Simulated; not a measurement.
# YO3H3, BLYP: a self-consistent calculation at fixed positions

Program: an electronic-structure code (development build), plane waves with its own PAW datasets. The system is an isolated atom, molecule or cluster in a periodic box.

## Input

Lengths are in Å, energies in eV and positions fractional. Keys for the starting density, mixing and convergence are left out.

```yaml
crystal:
  lattice:
    - [12.300234, 0.0, 0.0]
    - [0.0, 12.062234, 0.0]
    - [0.0, 0.0, 12.820125]
  atoms:
    - { symbol: "Y", position: [0.457755558, 0.397943276, 0.53088911] }
    - { symbol: O, position: [0.358106372, 0.579529987, 0.496801535] }
    - { symbol: H, position: [0.405113669, 0.634827829, 0.479310478] }
    - { symbol: O, position: [0.602424581, 0.447729198, 0.656415812] }
    - { symbol: H, position: [0.641893628, 0.505623329, 0.643729743] }
    - { symbol: O, position: [0.554431172, 0.365172171, 0.377935589] }
    - { symbol: H, position: [0.608531221, 0.417271079, 0.343584188] }
kpoints:
  mp_grid: { grid: [1, 1, 1], shift: [0.0, 0.0, 0.0] }
magnetization:
  spin_polarized: false
scf:
  occupations: { method: fermi_dirac }
  lower_state_search: "off"
hamiltonian:
  pseudopotentials: { kind: paw }
  xc: blyp
basis:
  ecutwfc: 420
```

## Result

- Free energy: -5617.0709 eV per cell, -802.4387 eV per atom (its zero depends on the PAW datasets)
- Energy extrapolated to zero smearing: -5617.0707 eV per cell
- Valence electrons: 32
- k-points at the start of the run: 1
- Spin: not polarised

Electrons near each atom are the smooth valence density's integral over a sphere (radii in Å: Y 1.40, O 0.95, H 0.66). The spheres may overlap, only waves up to 11 Å⁻¹ are summed, and the values aren't ionic charges.

| Atom | Electrons |
|---|---|
| Y 1 | 8.60 |
| O 2 | 5.76 |
| H 3 | 1.21 |
| O 4 | 5.82 |
| H 5 | 1.36 |
| O 6 | 5.69 |
| H 7 | 0.92 |

Long-wave Fourier components of the smooth valence density, as its integral over the cell times exp(-iG·r), in electrons:

| h k l | d, Å | Re | Im |
|---|---|---|---|
| 0 0 1 | 12.820 | -25.6 | 2.43 |
| 1 0 0 | 12.300 | -26.1 | -0.74 |
| 0 1 0 | 12.062 | -25.6 | -9.10 |
| 1 0 1 | 8.876 | 19.2 | 1.86 |
| 1 0 -1 | 8.876 | 22.3 | 4.80 |
| 0 1 1 | 8.785 | 19.5 | 2.95 |
| 0 1 -1 | 8.785 | 21.1 | 9.70 |
| 1 1 0 | 8.612 | 25.1 | 9.66 |
| 1 -1 0 | 8.612 | 16.1 | -8.55 |
| 1 1 1 | 7.149 | -16.8 | -7.63 |
| 1 1 -1 | 7.149 | -22.5 | -11.3 |
| 1 -1 1 | 7.149 | -12.0 | 6.83 |
| 1 -1 -1 | 7.149 | -13.9 | 0.99 |
| 0 0 2 | 6.410 | 11.9 | -2.24 |

This state isn't known to be the ground state.
